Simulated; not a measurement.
# TeIBi, PBE: a self-consistent calculation at fixed positions

Program: an electronic-structure code (development build), plane waves with its own PAW datasets. The cell is strained, with displaced atoms. It was generated, and needn't be a real material.

## Input

Lengths are in Å, energies in eV and positions fractional. Keys for the starting density, mixing and convergence are left out.

```yaml
crystal:
  lattice:
    - [4.540894, 0.010268, 0.057704]
    - [-2.261554, 3.883018, -0.063966]
    - [0.090751, -0.063768, 6.768946]
  atoms:
    - { symbol: Te, position: [0.667512, 0.333733, 0.447557] }
    - { symbol: I, position: [0.26872, 0.648634, 0.698391] }
    - { symbol: Bi, position: [0.047707, 0.028515, 0.992669] }
kpoints:
  mp_grid: { grid: [5, 5, 3], shift: [0.5, 0.0, 0.0] }
magnetization:
  spin_polarized: false
scf:
  occupations: { method: fermi_dirac, width: 0.0509 }
  lower_state_search: "off"
hamiltonian:
  pseudopotentials: { kind: paw }
  xc: pbe
basis:
  ecutwfc: 420
```

## Result

- Free energy: -26887.7524 eV per cell, -8962.5841 eV per atom (its zero depends on the PAW datasets)
- Energy extrapolated to zero smearing: -26887.7498 eV per cell
- Valence electrons: 48
- k-points at the start of the run: 38
- Spin: not polarised

Electrons near each atom are the smooth valence density's integral over a sphere (radii in Å: Te 1.40, I 1.40, Bi 1.40). The spheres may overlap, only waves up to 11 Å⁻¹ are summed, and the values aren't ionic charges.

| Atom | Electrons |
|---|---|
| Te 1 | 13.98 |
| I 2 | 14.98 |
| Bi 3 | 12.63 |

Long-wave Fourier components of the smooth valence density, as its integral over the cell times exp(-iG·r), in electrons:

| h k l | d, Å | Re | Im |
|---|---|---|---|
| 0 0 1 | 6.766 | -5.33 | 10.2 |
| 1 0 0 | 3.929 | 2.35 | -5.03 |
| 1 -1 0 | 3.912 | -4.69 | -2.69 |
| 0 1 0 | 3.888 | -3.15 | -1.83 |
| 1 -1 1 | 3.434 | 6.27 | -0.56 |
| 1 0 1 | 3.417 | 27.2 | -6.87 |
| 0 1 -1 | 3.398 | 27.0 | 8.20 |
| 0 0 2 | 3.383 | 8.11 | 0.56 |
| 1 0 -1 | 3.378 | 0.20 | -8.42 |
| 0 1 1 | 3.344 | 4.35 | -0.09 |
| 1 -1 -1 | 3.341 | 25.9 | 10.4 |
| 1 -1 2 | 2.600 | 16.4 | -9.25 |
| 1 0 2 | 2.581 | -5.60 | 9.42 |
| 0 1 -2 | 2.576 | -1.15 | -13.5 |

This state isn't known to be the ground state.
